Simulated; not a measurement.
# Gd6Sb2O6, revPBE: a self-consistent calculation at fixed positions

Program: an electronic-structure code (development build), plane waves with its own PAW datasets. The cell is strained, with displaced atoms. It was generated, and needn't be a real material.

## Input

Lengths are in Å, energies in eV and positions fractional. Keys for the starting density, mixing and convergence are left out.

```yaml
crystal:
  lattice:
    - [0.059921, 3.878943, 0.062073]
    - [6.911059, -1.837438, -0.012821]
    - [-1.030606, 1.757879, -10.663118]
  atoms:
    - { symbol: Gd, position: [0.111015, 0.801392, 0.554282] }
    - { symbol: Gd, position: [0.884946, 0.210732, 0.445493] }
    - { symbol: Gd, position: [0.354331, 0.8955, 0.201737] }
    - { symbol: Gd, position: [0.639254, 0.109922, 0.795064] }
    - { symbol: Gd, position: [0.855565, 0.653547, 0.901133] }
    - { symbol: Gd, position: [0.114663, 0.358704, 0.098979] }
    - { symbol: Sb, position: [0.378483, 0.455974, 0.687512] }
    - { symbol: Sb, position: [0.628084, 0.546253, 0.311365] }
    - { symbol: O, position: [0.293458, 0.046428, 0.407896] }
    - { symbol: O, position: [0.702552, 0.970894, 0.580159] }
    - { symbol: O, position: [0.32325, 0.680092, 0.016227] }
    - { symbol: O, position: [0.664317, 0.330334, 0.977426] }
    - { symbol: O, position: [0.932366, 0.069124, 0.203359] }
    - { symbol: O, position: [0.059732, 0.946481, 0.801917] }
kpoints:
  mp_grid: { grid: [5, 3, 2], shift: [0.0, 0.5, 0.0] }
magnetization:
  spin_polarized: false
scf:
  occupations: { method: fermi_dirac }
  lower_state_search: "off"
hamiltonian:
  pseudopotentials: { kind: paw }
  xc: revpbe
basis:
  ecutwfc: 420
```

## Result

- Free energy: -72413.2074 eV per cell, -5172.3720 eV per atom (its zero depends on the PAW datasets)
- Energy extrapolated to zero smearing: -72410.8137 eV per cell
- Valence electrons: 174
- k-points at the start of the run: 16
- Spin: not polarised

Electrons near each atom are the smooth valence density's integral over a sphere (radii in Å: Gd 1.40, Sb 1.40, O 0.95). The spheres may overlap, only waves up to 11 Å⁻¹ are summed, and the values aren't ionic charges.

| Atom | Electrons |
|---|---|
| Gd 1 | 15.84 |
| Gd 2 | 15.88 |
| Gd 3 | 15.88 |
| Gd 4 | 15.90 |
| Gd 5 | 15.88 |
| Gd 6 | 15.86 |
| Sb 7 | 13.14 |
| Sb 8 | 13.15 |
| O 9 | 5.68 |
| O 10 | 5.69 |
| O 11 | 5.65 |
| O 12 | 5.64 |
| O 13 | 5.64 |
| O 14 | 5.65 |

Long-wave Fourier components of the smooth valence density, as its integral over the cell times exp(-iG·r), in electrons:

| h k l | d, Å | Re | Im |
|---|---|---|---|
| 0 0 1 | 10.687 | -0.26 | -0.18 |
| 0 1 0 | 6.903 | 5.41 | -0.82 |
| 0 1 -1 | 6.085 | -14.9 | 1.10 |
| 0 1 1 | 5.550 | -21.1 | 1.81 |
| 0 0 2 | 5.344 | -3.23 | 0.55 |
| 0 1 -2 | 4.448 | -12.1 | 0.81 |
| 0 1 2 | 4.034 | -6.07 | 1.13 |
| 1 0 0 | 3.739 | 6.90 | 1.84 |
| 1 0 1 | 3.666 | -14.1 | -1.31 |
| 1 -1 0 | 3.654 | -10.5 | -1.02 |
| 1 -1 1 | 3.650 | 5.56 | 2.33 |
| 0 0 3 | 3.562 | -17.4 | 0.65 |
| 0 2 0 | 3.452 | 5.68 | 0.32 |
| 1 0 -1 | 3.406 | 9.38 | 1.91 |

This state isn't known to be the ground state.
